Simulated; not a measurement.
# Ti2O4, r2SCAN with spin-orbit coupling: a self-consistent calculation at fixed positions

Program: an electronic-structure code (development build), plane waves with its own PAW datasets. The cell matches entry 1530151 of the Crystallography Open Database, at 1.000 times its volume per atom.

## Input

Lengths are in Å, energies in eV and positions fractional. Keys for the starting density, mixing and convergence are left out.

```yaml
crystal:
  lattice:
    - [-1.89, 1.89, 4.755]
    - [1.89, -1.89, 4.755]
    - [1.89, 1.89, -4.755]
  atoms:
    - { symbol: Ti, position: [0.0, 0.0, 0.0], spin: 1, spin_axis: [0.34649, 0.34649, -0.87172] }
    - { symbol: Ti, position: [0.75, 0.25, 0.5], spin: -1, spin_axis: [0.34649, 0.34649, -0.87172] }
    - { symbol: O, position: [0.1775, 0.1775, 0.0] }
    - { symbol: O, position: [0.9275, 0.4275, 0.5] }
    - { symbol: O, position: [0.5725, 0.0725, 0.5] }
    - { symbol: O, position: [0.8225, 0.8225, 0.0] }
kpoints:
  mp_grid: { grid: [5, 5, 7], shift: [0.0, 0.0, 0.5] }
magnetization:
  noncollinear: true
  spin_orbit: true
scf:
  occupations: { method: fermi_dirac }
hamiltonian:
  pseudopotentials: { kind: paw_fr }
  xc: r2scan
total_charge: 1
basis:
  ecutwfc: 500
```

## Result

- Free energy: -7293.6511 eV per cell, -1215.6085 eV per atom (its zero depends on the PAW datasets)
- Energy extrapolated to zero smearing: -7293.6221 eV per cell
- Valence electrons: 47
- k-points at the start of the run: 105
- Spin: spinor wavefunctions, with every site's spin moment under 0.01 μB

Electrons near each atom are the smooth valence density's integral over a sphere (radii in Å: Ti 1.40, O 0.95). The spheres may overlap, only waves up to 11 Å⁻¹ are summed, and the values aren't ionic charges.

| Atom | Electrons |
|---|---|
| Ti 1 | 12.82 |
| Ti 2 | 12.82 |
| O 3 | 5.83 |
| O 4 | 5.83 |
| O 5 | 5.83 |
| O 6 | 5.83 |

Long-wave Fourier components of the smooth valence density, as its integral over the cell times exp(-iG·r), in electrons:

| h k l | d, Å | Re | Im |
|---|---|---|---|
| 1 0 -1 | 3.513 | 12.2 | -12.2 |
| 0 1 0 | 3.513 | 12.2 | -12.2 |
| 0 1 -1 | 3.513 | 12.2 | 12.2 |
| 1 0 0 | 3.513 | 12.2 | 12.2 |
| 2 1 -2 | 2.429 | -1.58 | -1.58 |
| 1 2 -2 | 2.429 | -1.58 | 1.58 |
| 1 2 -1 | 2.429 | -1.58 | -1.58 |
| 2 1 -1 | 2.429 | -1.58 | 1.58 |
| 2 2 -2 | 2.377 | 7.65 | 0.00 |
| 2 0 -1 | 2.330 | 2.53 | 0.00 |
| 0 2 -1 | 2.330 | 2.53 | 0.00 |
| 1 1 0 | 2.330 | 2.53 | 0.00 |
| 1 1 -2 | 2.330 | 2.53 | 0.00 |
| 1 -1 1 | 1.890 | 20.5 | 0.00 |

This state isn't known to be the ground state.
